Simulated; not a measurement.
# Bi2Ag2Ga2, a composed functional: a self-consistent calculation at fixed positions

Program: an electronic-structure code (development build), plane waves with its own PAW datasets. The cell is a known structure type with other elements put in, at an estimated volume. It was generated, and needn't be a real material.

## Input

Lengths are in Å, energies in eV and positions fractional. Keys for the starting density, mixing and convergence are left out.

```yaml
crystal:
  lattice:
    - [4.56528, 0.0, 0.0]
    - [-2.28264, 3.953652, 0.0]
    - [0.0, 0.0, 7.618785]
  atoms:
    - { symbol: Bi, position: [0.3333, 0.6667, 0.25] }
    - { symbol: Bi, position: [0.6666, 0.3333, 0.75] }
    - { symbol: Ag, position: [0.3333, 0.6667, 0.75] }
    - { symbol: Ag, position: [0.6666, 0.3333, 0.25] }
    - { symbol: Ga, position: [0.0, 0.0, 0.0] }
    - { symbol: Ga, position: [0.0, 0.0, 0.5] }
kpoints:
  mp_grid: { grid: [5, 5, 3], shift: [0.0, 0.0, 0.5] }
magnetization:
  spin_polarized: false
scf:
  occupations: { method: methfessel_paxton, width: 0.1112 }
  lower_state_search: "off"
hamiltonian:
  pseudopotentials: { kind: paw }
  xc: { exchange: r2scan, correlation: pbesol }
basis:
  ecutwfc: 500
```

## Result

- Free energy: -47664.5757 eV per cell, -7944.0960 eV per atom (its zero depends on the PAW datasets)
- Energy extrapolated to zero smearing: -47664.5766 eV per cell
- Valence electrons: 94
- k-points at the start of the run: 18
- Spin: not polarised

Electrons near each atom are the smooth valence density's integral over a sphere (radii in Å: Bi 1.40, Ag 1.40, Ga 1.40). The spheres may overlap, only waves up to 11 Å⁻¹ are summed, and the values aren't ionic charges.

| Atom | Electrons |
|---|---|
| Bi 1 | 13.03 |
| Bi 2 | 13.03 |
| Ag 3 | 18.28 |
| Ag 4 | 18.28 |
| Ga 5 | 11.68 |
| Ga 6 | 11.68 |

Long-wave Fourier components of the smooth valence density, as its integral over the cell times exp(-iG·r), in electrons:

| h k l | d, Å | Re | Im |
|---|---|---|---|
| 0 1 0 | 3.954 | -4.38 | 0.00 |
| 1 0 0 | 3.954 | -4.39 | -0.01 |
| 1 -1 0 | 3.954 | -4.39 | -0.01 |
| 0 0 2 | 3.809 | -28.4 | 0.00 |
| 0 1 1 | 3.509 | -8.26 | 0.00 |
| 0 1 -1 | 3.509 | 8.26 | 0.00 |
| 1 0 1 | 3.509 | 8.26 | 0.00 |
| 1 0 -1 | 3.509 | -8.26 | 0.00 |
| 1 -1 1 | 3.509 | -8.26 | 0.00 |
| 1 -1 -1 | 3.509 | 8.26 | 0.00 |
| 0 1 2 | 2.743 | 36.1 | 0.00 |
| 0 1 -2 | 2.743 | 36.1 | 0.00 |
| 1 0 2 | 2.743 | 36.1 | 0.01 |
| 1 0 -2 | 2.743 | 36.1 | 0.01 |

This state isn't known to be the ground state.
